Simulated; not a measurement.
# O4Zr2, PBE: a self-consistent calculation at fixed positions

Program: an electronic-structure code (development build), plane waves with its own PAW datasets. The cell is strained, with displaced atoms. It was generated, and needn't be a real material.

## Input

Lengths are in Å, energies in eV and positions fractional. Keys for the starting density, mixing and convergence are left out.

```yaml
crystal:
  lattice:
    - [3.5210636, 0.01671958, -0.00224843]
    - [0.01671958, 3.35265231, -0.05537844]
    - [-0.00324392, -0.07989718, 5.03163849]
  atoms:
    - { symbol: O, position: [0.0028115, 0.48986983, 0.05037436] }
    - { symbol: O, position: [0.98882216, 0.49094843, 0.5414663] }
    - { symbol: O, position: [0.50068543, 0.99814387, 0.45539959] }
    - { symbol: O, position: [0.51411283, 0.99683792, 0.95443148] }
    - { symbol: Zr, position: [0.0095522, 0.00632643, 0.99910155] }
    - { symbol: Zr, position: [0.51151783, 0.51239443, 0.50428898] }
kpoints:
  mp_grid: { grid: [5, 5, 4], shift: [0.5, 0.0, 0.5] }
magnetization:
  spin_polarized: false
scf:
  occupations: { method: fermi_dirac }
  lower_state_search: "off"
hamiltonian:
  pseudopotentials: { kind: paw }
  xc: pbe
basis:
  ecutwfc: 420
```

## Result

- Free energy: -10630.9104 eV per cell, -1771.8184 eV per atom (its zero depends on the PAW datasets)
- Energy extrapolated to zero smearing: -10630.9104 eV per cell
- Valence electrons: 48
- k-points at the start of the run: 50
- Spin: not polarised

Electrons near each atom are the smooth valence density's integral over a sphere (radii in Å: O 0.95, Zr 1.40). The spheres may overlap, only waves up to 11 Å⁻¹ are summed, and the values aren't ionic charges.

| Atom | Electrons |
|---|---|
| O 1 | 6.28 |
| O 2 | 6.13 |
| O 3 | 6.28 |
| O 4 | 6.10 |
| Zr 5 | 13.05 |
| Zr 6 | 13.12 |

Long-wave Fourier components of the smooth valence density, as its integral over the cell times exp(-iG·r), in electrons:

| h k l | d, Å | Re | Im |
|---|---|---|---|
| 0 0 1 | 5.030 | -0.10 | 0.06 |
| 1 0 0 | 3.521 | 0.00 | 0.81 |
| 0 1 0 | 3.351 | 0.03 | -0.17 |
| 1 0 -1 | 2.886 | 11.7 | -0.40 |
| 1 0 1 | 2.883 | 11.2 | -1.17 |
| 0 1 -1 | 2.832 | 11.3 | -0.79 |
| 0 1 1 | 2.748 | 10.8 | -0.50 |
| 0 0 2 | 2.515 | 23.6 | -0.28 |
| 1 1 0 | 2.439 | -6.61 | -1.58 |
| 1 -1 0 | 2.416 | -6.53 | 0.68 |
| 1 1 -1 | 2.216 | 0.06 | 0.41 |
| 1 -1 1 | 2.197 | 0.11 | 0.85 |
| 1 1 1 | 2.174 | 0.07 | 1.04 |
| 1 -1 -1 | 2.159 | 0.08 | 0.20 |

This state isn't known to be the ground state.
